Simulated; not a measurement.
# P2Ni2Sr, a composed functional: a self-consistent calculation at fixed positions

Program: an electronic-structure code (development build), plane waves with its own PAW datasets. The cell is a known structure type with other elements put in, then strained and with its atoms displaced. It was generated, and needn't be a real material.

## Input

Lengths are in Å, energies in eV and positions fractional. Keys for the starting density, mixing and convergence are left out.

```yaml
crystal:
  lattice:
    - [0.017255, 4.121598, -0.020973]
    - [4.220458, 0.017255, 0.023101]
    - [2.092386, 2.093457, -4.794016]
  atoms:
    - { symbol: P, position: [0.431108, 0.379371, 0.232355] }
    - { symbol: P, position: [0.578691, 0.626985, 0.772252] }
    - { symbol: Ni, position: [0.656484, 0.270581, 0.496784] }
    - { symbol: Ni, position: [0.27457, 0.740734, 0.465963] }
    - { symbol: Sr, position: [0.964961, 0.986571, 0.983632] }
kpoints:
  mp_grid: { grid: [3, 3, 3], shift: [0, 0, 0] }
magnetization:
  spin_polarized: false
scf:
  occupations: { method: fermi_dirac }
hamiltonian:
  pseudopotentials: { kind: paw }
  xc:
    exchange: pbe
    correlation: pbe
    exx: { coeff: 0.237, omega: 0.296 }
basis:
  ecutwfc: 420
```

## Result

The hybrid ran on the mesh above. Its free energy and density were then corrected to a 5×5×4 mesh, by adding the change that a PBE run showed between the two meshes.

- Free energy: -16737.0513 eV per cell, -3347.4103 eV per atom (its zero depends on the PAW datasets)
- Valence electrons: 56
- k-points at the start of the run: 14
- Spin: not polarised

Electrons near each atom are the smooth valence density's integral over a sphere (radii in Å: P 1.39, Ni 1.38, Sr 1.40). The spheres may overlap, only waves up to 11 Å⁻¹ are summed, and the values aren't ionic charges.

| Atom | Electrons |
|---|---|
| P 1 | 5.18 |
| P 2 | 4.70 |
| Ni 3 | 18.02 |
| Ni 4 | 17.74 |
| Sr 5 | 8.13 |

Long-wave Fourier components of the smooth valence density, as the integral over the cell of the density times exp(-iG·r), in electrons:

| h k l | d, Å | Re | Im |
|---|---|---|---|
| 0 0 1 | 4.795 | -23.8 | -3.03 |
| 0 1 0 | 3.878 | -0.72 | 0.71 |
| 0 1 1 | 3.847 | 7.38 | 1.73 |
| 1 0 1 | 3.800 | 10.4 | 4.71 |
| 1 0 0 | 3.773 | -9.61 | -0.91 |
| 1 1 1 | 2.961 | -18.1 | -6.35 |
| 1 -1 0 | 2.936 | -15.8 | -5.51 |
| 0 1 -1 | 2.562 | 5.09 | -0.05 |
| 1 0 2 | 2.538 | 1.03 | -0.58 |
| 0 1 2 | 2.535 | -2.31 | -0.44 |
| 1 -1 1 | 2.521 | 24.8 | 9.32 |
| 1 1 0 | 2.520 | 27.7 | 5.36 |
| 1 1 2 | 2.519 | 25.7 | 11.9 |
| 1 0 -1 | 2.514 | 15.4 | 1.51 |

This state isn't known to be the ground state. Spin polarisation was switched off, and a magnetic state may lie much lower.
